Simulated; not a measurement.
# Cu2P2Li4, PBE: a self-consistent calculation at fixed positions

Program: an electronic-structure code (development build), plane waves with its own PAW datasets. The cell matches entry 4000338 of the Crystallography Open Database, at 1.032 times its volume per atom.

## Input

Lengths are in Å, energies in eV and positions fractional. Keys for the starting density, mixing and convergence are left out.

```yaml
crystal:
  lattice:
    - [4.091177, 0.0, 0.0]
    - [-2.045589, 3.543066, 0.0]
    - [0.0, 0.0, 7.79063]
  atoms:
    - { symbol: Cu, position: [0.0, 0.0, 0.25] }
    - { symbol: Cu, position: [0.0, 0.0, 0.75] }
    - { symbol: P, position: [0.6667, 0.3333, 0.25] }
    - { symbol: P, position: [0.3334, 0.6667, 0.75] }
    - { symbol: Li, position: [0.6667, 0.3333, 0.5846] }
    - { symbol: Li, position: [0.3334, 0.6667, 0.0846] }
    - { symbol: Li, position: [0.6667, 0.3333, 0.9154] }
    - { symbol: Li, position: [0.3333, 0.6666, 0.4154] }
kpoints:
  mp_grid: { grid: [5, 5, 3], shift: [0.0, 0.0, 0.5] }
magnetization:
  spin_polarized: false
scf:
  occupations: { method: fermi_dirac }
  lower_state_search: "off"
hamiltonian:
  pseudopotentials: { kind: paw }
  xc: pbe
basis:
  ecutwfc: 420
```

## Result

- Free energy: -15585.0514 eV per cell, -1948.1314 eV per atom (its zero depends on the PAW datasets)
- Energy extrapolated to zero smearing: -15585.0292 eV per cell
- Valence electrons: 60
- k-points at the start of the run: 38
- Spin: not polarised

Electrons near each atom are the smooth valence density's integral over a sphere (radii in Å: Cu 1.40, P 1.39, Li 1.40). The spheres may overlap, only waves up to 11 Å⁻¹ are summed, and the values aren't ionic charges.

| Atom | Electrons |
|---|---|
| Cu 1 | 18.67 |
| Cu 2 | 18.67 |
| P 3 | 4.59 |
| P 4 | 4.59 |
| Li 5 | 2.82 |
| Li 6 | 2.82 |
| Li 7 | 2.82 |
| Li 8 | 2.82 |

Long-wave Fourier components of the smooth valence density, as the integral over the cell of the density times exp(-iG·r), in electrons:

| h k l | d, Å | Re | Im |
|---|---|---|---|
| 0 0 2 | 3.895 | -33.6 | 0.00 |
| 0 1 0 | 3.543 | 24.6 | 0.00 |
| 1 -1 0 | 3.543 | 24.6 | 0.00 |
| 1 0 0 | 3.543 | 24.6 | 0.00 |
| 0 1 1 | 3.225 | -0.25 | 0.00 |
| 0 1 -1 | 3.225 | 0.25 | 0.00 |
| 1 -1 1 | 3.225 | -0.25 | 0.00 |
| 1 -1 -1 | 3.225 | 0.25 | 0.00 |
| 1 0 1 | 3.225 | 0.25 | 0.00 |
| 1 0 -1 | 3.225 | -0.25 | 0.00 |
| 0 1 2 | 2.621 | -27.6 | 0.00 |
| 0 1 -2 | 2.621 | -27.6 | 0.00 |
| 1 -1 2 | 2.621 | -27.6 | 0.00 |
| 1 -1 -2 | 2.621 | -27.6 | 0.00 |

This state isn't known to be the ground state.
